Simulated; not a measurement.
# Zn6Mo2N8Ru, PBE +U: a self-consistent calculation at fixed positions

Program: an electronic-structure code (development build), plane waves with its own PAW datasets. The cell is a crystal's, with a point defect. It was generated, and needn't be a real material.

## Input

Lengths are in Å, energies in eV and positions fractional. Keys for the starting density, mixing and convergence are left out.

```yaml
crystal:
  lattice:
    - [6.643313, 0.077806, -0.004654]
    - [0.067398, 5.759306, -0.041514]
    - [-0.003775, -0.038869, 5.340892]
  atoms:
    - { symbol: Zn, position: [0.238112, 0.833792, 0.66835] }
    - { symbol: Zn, position: [0.244621, 0.145137, 0.174063] }
    - { symbol: Zn, position: [0.733751, 0.875267, 0.671504] }
    - { symbol: Zn, position: [0.735606, 0.147517, 0.16115] }
    - { symbol: Zn, position: [0.993316, 0.317673, 0.679836] }
    - { symbol: Zn, position: [0.482031, 0.689533, 0.169948] }
    - { symbol: Mo, position: [0.993077, 0.664377, 0.179899], spin: 2.0 }
    - { symbol: Mo, position: [0.47582, 0.319237, 0.644655], spin: 2.0 }
    - { symbol: "N", position: [0.761999, 0.843542, 0.024003] }
    - { symbol: "N", position: [0.745667, 0.150767, 0.533434] }
    - { symbol: "N", position: [0.238386, 0.83875, 0.01404] }
    - { symbol: "N", position: [0.257262, 0.165962, 0.521502] }
    - { symbol: "N", position: [0.995777, 0.293195, 0.0999] }
    - { symbol: "N", position: [0.496416, 0.700689, 0.61192] }
    - { symbol: "N", position: [0.99437, 0.679084, 0.590897] }
    - { symbol: "N", position: [0.493194, 0.31189, 0.090907] }
    - { symbol: Ru, position: [0.202355, 0.428862, 0.406492], spin: 2.0 }
kpoints:
  mp_grid: { grid: [3, 3, 4], shift: [0.0, 0.0, 0.5] }
magnetization:
  spin_polarized: true
scf:
  occupations: { method: fermi_dirac }
hamiltonian:
  pseudopotentials: { kind: paw }
  xc: pbe
  hubbard:
    sites:
      - { species: Mo, l: d, u_eff: 1.12 }
      - { species: Ru, l: d, u_eff: 2.37 }
    projectors: all-electron-ortho-atomic
total_charge: -1
basis:
  ecutwfc: 420
```

## Result

- Free energy: -38746.8680 eV per cell, -2279.2275 eV per atom (its zero depends on the PAW datasets)
- Energy extrapolated to zero smearing: -38746.7741 eV per cell
- Valence electrons: 157
- k-points at the start of the run: 18
- Spin: collinear
- Total spin moment of the cell: about 1.2 μB

Electrons near each atom are the smooth valence density's integral over a sphere (radii in Å: Zn 1.40, Mo 1.40, N 1.02, Ru 1.40). The spheres may overlap, only waves up to 11 Å⁻¹ are summed, and the values aren't ionic charges. The spin moments are the program's own, from other spheres that don't overlap.

| Atom | Electrons | Spin moment, μB |
|---|---|---|
| Zn 1 | 12.46 | 0.01 |
| Zn 2 | 13.06 | 0.00 |
| Zn 3 | 12.51 | 0.00 |
| Zn 4 | 12.31 | 0.00 |
| Zn 5 | 11.94 | 0.00 |
| Zn 6 | 11.42 | 0.00 |
| Mo 7 | 12.92 | 0.37 |
| Mo 8 | 13.16 | 0.13 |
| N 9 | 4.95 | -0.01 |
| N 10 | 5.00 | 0.00 |
| N 11 | 4.94 | -0.01 |
| N 12 | 5.61 | -0.01 |
| N 13 | 4.89 | -0.02 |
| N 14 | 4.83 | 0.01 |
| N 15 | 4.87 | 0.02 |
| N 16 | 4.80 | 0.01 |
| Ru 17 | 17.14 | 0.13 |

Long-wave Fourier components of the smooth valence density, as its integral over the cell times exp(-iG·r), in electrons:

| h k l | d, Å | Re | Im |
|---|---|---|---|
| 1 0 0 | 6.642 | 3.76 | -15.8 |
| 0 1 0 | 5.758 | -2.23 | -6.64 |
| 0 0 1 | 5.340 | -12.2 | -7.60 |
| 1 1 0 | 4.402 | -9.31 | 12.9 |
| 1 -1 0 | 4.301 | -1.20 | 14.9 |
| 1 0 -1 | 4.164 | 5.53 | 12.8 |
| 1 0 1 | 4.160 | -8.07 | 8.78 |
| 0 1 -1 | 3.944 | 15.8 | 0.71 |
| 0 1 1 | 3.888 | 3.53 | 14.1 |
| 1 1 -1 | 3.417 | 3.73 | -14.0 |
| 1 1 1 | 3.377 | 11.0 | -4.26 |
| 1 -1 1 | 3.366 | 0.62 | -9.31 |
| 1 -1 -1 | 3.333 | -4.19 | -6.51 |
| 2 0 0 | 3.321 | -9.86 | -4.17 |

This state isn't known to be the ground state.
